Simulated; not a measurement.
# Sb4Pd2Nd2, BLYP: a self-consistent calculation at fixed positions

Program: an electronic-structure code (development build), plane waves with its own PAW datasets. The cell is strained, with displaced atoms. It was generated, and needn't be a real material.

## Input

Lengths are in Å, energies in eV and positions fractional. Keys for the starting density, mixing and convergence are left out.

```yaml
crystal:
  lattice:
    - [4.532856, 0.000395, 0.000303]
    - [0.000395, 4.52931, 0.000298]
    - [0.000662, 0.00065, 9.899623]
  atoms:
    - { symbol: Sb, position: [0.786429, 0.246148, 0.510006] }
    - { symbol: Sb, position: [0.226474, 0.746419, 0.520028] }
    - { symbol: Pd, position: [0.718182, 0.32135, 0.01069] }
    - { symbol: Pd, position: [0.236634, 0.702742, 0.016491] }
    - { symbol: Nd, position: [0.314393, 0.233887, 0.260324] }
    - { symbol: Nd, position: [0.775885, 0.754768, 0.761457] }
    - { symbol: Sb, position: [0.23665, 0.231688, 0.673655] }
    - { symbol: Sb, position: [0.793695, 0.740836, 0.374644] }
kpoints:
  mp_grid: { grid: [4, 4, 2], shift: [0.0, 0.0, 0.0] }
magnetization:
  spin_polarized: false
scf:
  occupations: { method: fermi_dirac }
  lower_state_search: "off"
hamiltonian:
  pseudopotentials: { kind: paw }
  xc: blyp
basis:
  ecutwfc: 420
```

## Result

- Free energy: -54673.6576 eV per cell, -6834.2072 eV per atom (its zero depends on the PAW datasets)
- Energy extrapolated to zero smearing: -54673.0880 eV per cell
- Valence electrons: 124
- k-points at the start of the run: 20
- Spin: not polarised

Electrons near each atom are the smooth valence density's integral over a sphere (radii in Å: Sb 1.40, Pd 1.40, Nd 1.40). The spheres may overlap, only waves up to 11 Å⁻¹ are summed, and the values aren't ionic charges.

| Atom | Electrons |
|---|---|
| Sb 1 | 13.59 |
| Sb 2 | 13.63 |
| Pd 3 | 17.06 |
| Pd 4 | 17.05 |
| Nd 5 | 11.54 |
| Nd 6 | 11.58 |
| Sb 7 | 13.44 |
| Sb 8 | 13.57 |

Long-wave Fourier components of the smooth valence density, as its integral over the cell times exp(-iG·r), in electrons:

| h k l | d, Å | Re | Im |
|---|---|---|---|
| 0 0 1 | 9.900 | -10.1 | 2.24 |
| 0 0 2 | 4.950 | 26.6 | -4.76 |
| 1 0 0 | 4.533 | 4.55 | -0.17 |
| 0 1 0 | 4.529 | -8.78 | 0.92 |
| 1 0 1 | 4.122 | -7.56 | 2.82 |
| 1 0 -1 | 4.121 | -8.32 | -5.49 |
| 0 1 1 | 4.119 | -10.9 | 1.11 |
| 0 1 -1 | 4.119 | -10.1 | -2.46 |
| 1 0 2 | 3.343 | -16.1 | 6.19 |
| 1 0 -2 | 3.343 | 22.6 | 3.84 |
| 0 1 2 | 3.342 | -25.9 | 5.93 |
| 0 1 -2 | 3.341 | 4.64 | 5.53 |
| 0 0 3 | 3.300 | 22.2 | -9.11 |
| 1 1 0 | 3.204 | 9.54 | 4.93 |

This state isn't known to be the ground state.
